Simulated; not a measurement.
# Ge4Gd2Pd2, PBE: a self-consistent calculation at fixed positions

Program: an electronic-structure code (development build), plane waves with its own PAW datasets. The cell is a known structure type with other elements put in, then strained and with its atoms displaced. It was generated, and needn't be a real material.

## Input

Lengths are in Å, energies in eV and positions fractional. Keys for the starting density, mixing and convergence are left out.

```yaml
crystal:
  lattice:
    - [4.388251, -0.009882, -0.129559]
    - [2.206507, -5.439234, -0.018747]
    - [0.216245, 0.061322, -7.001824]
  atoms:
    - { symbol: Ge, position: [0.160168, 0.74941, 0.956483] }
    - { symbol: Ge, position: [0.78067, 0.324478, 0.432088] }
    - { symbol: Ge, position: [0.862235, 0.293876, 0.046213] }
    - { symbol: Ge, position: [0.154727, 0.741057, 0.560273] }
    - { symbol: Gd, position: [0.437214, 0.150293, 0.799208] }
    - { symbol: Gd, position: [0.583315, 0.870527, 0.202153] }
    - { symbol: Pd, position: [0.745074, 0.630179, 0.734588] }
    - { symbol: Pd, position: [0.258615, 0.448631, 0.244943] }
kpoints:
  mp_grid: { grid: [5, 4, 3], shift: [0.0, 0.0, 0.5] }
magnetization:
  spin_polarized: true
scf:
  occupations: { method: gaussian, width: 0.142 }
hamiltonian:
  pseudopotentials: { kind: paw }
  xc: pbe
basis:
  ecutwfc: 420
```

## Result

- Free energy: -49794.5065 eV per cell, -6224.3133 eV per atom (its zero depends on the PAW datasets)
- Energy extrapolated to zero smearing: -49794.4842 eV per cell
- Valence electrons: 128
- k-points at the start of the run: 31
- Spin: collinear
- Total spin moment of the cell: about 14.3 μB

Electrons near each atom are the smooth valence density's integral over a sphere (radii in Å: Ge 1.40, Gd 1.40, Pd 1.40). The spheres may overlap, only waves up to 11 Å⁻¹ are summed, and the values aren't ionic charges. The spin moments are the program's own, from other spheres that don't overlap.

| Atom | Electrons | Spin moment, μB |
|---|---|---|
| Ge 1 | 12.99 | -0.02 |
| Ge 2 | 12.81 | 0.00 |
| Ge 3 | 12.95 | -0.02 |
| Ge 4 | 12.87 | 0.00 |
| Gd 5 | 15.74 | 6.94 |
| Gd 6 | 15.73 | 6.94 |
| Pd 7 | 17.35 | 0.02 |
| Pd 8 | 17.43 | 0.02 |

Long-wave Fourier components of the smooth valence density, as its integral over the cell times exp(-iG·r), in electrons:

| h k l | d, Å | Re | Im |
|---|---|---|---|
| 0 0 1 | 6.992 | 9.54 | -0.89 |
| 0 1 0 | 5.434 | -16.3 | 7.00 |
| 0 1 -1 | 4.327 | 18.2 | -7.79 |
| 0 1 1 | 4.255 | -2.36 | 2.91 |
| 1 1 0 | 4.072 | -3.72 | 3.35 |
| 1 0 0 | 4.057 | -2.52 | 2.32 |
| 1 0 1 | 3.608 | -5.83 | -2.96 |
| 1 1 1 | 3.597 | -3.19 | -5.07 |
| 0 0 2 | 3.496 | -12.5 | -2.77 |
| 1 1 -1 | 3.445 | -10.3 | 3.31 |
| 1 0 -1 | 3.417 | 2.23 | -4.07 |
| 0 1 -2 | 2.963 | -10.9 | -2.46 |
| 0 1 2 | 2.917 | 15.8 | -1.96 |
| 1 2 0 | 2.799 | -16.2 | -0.57 |

This state isn't known to be the ground state.
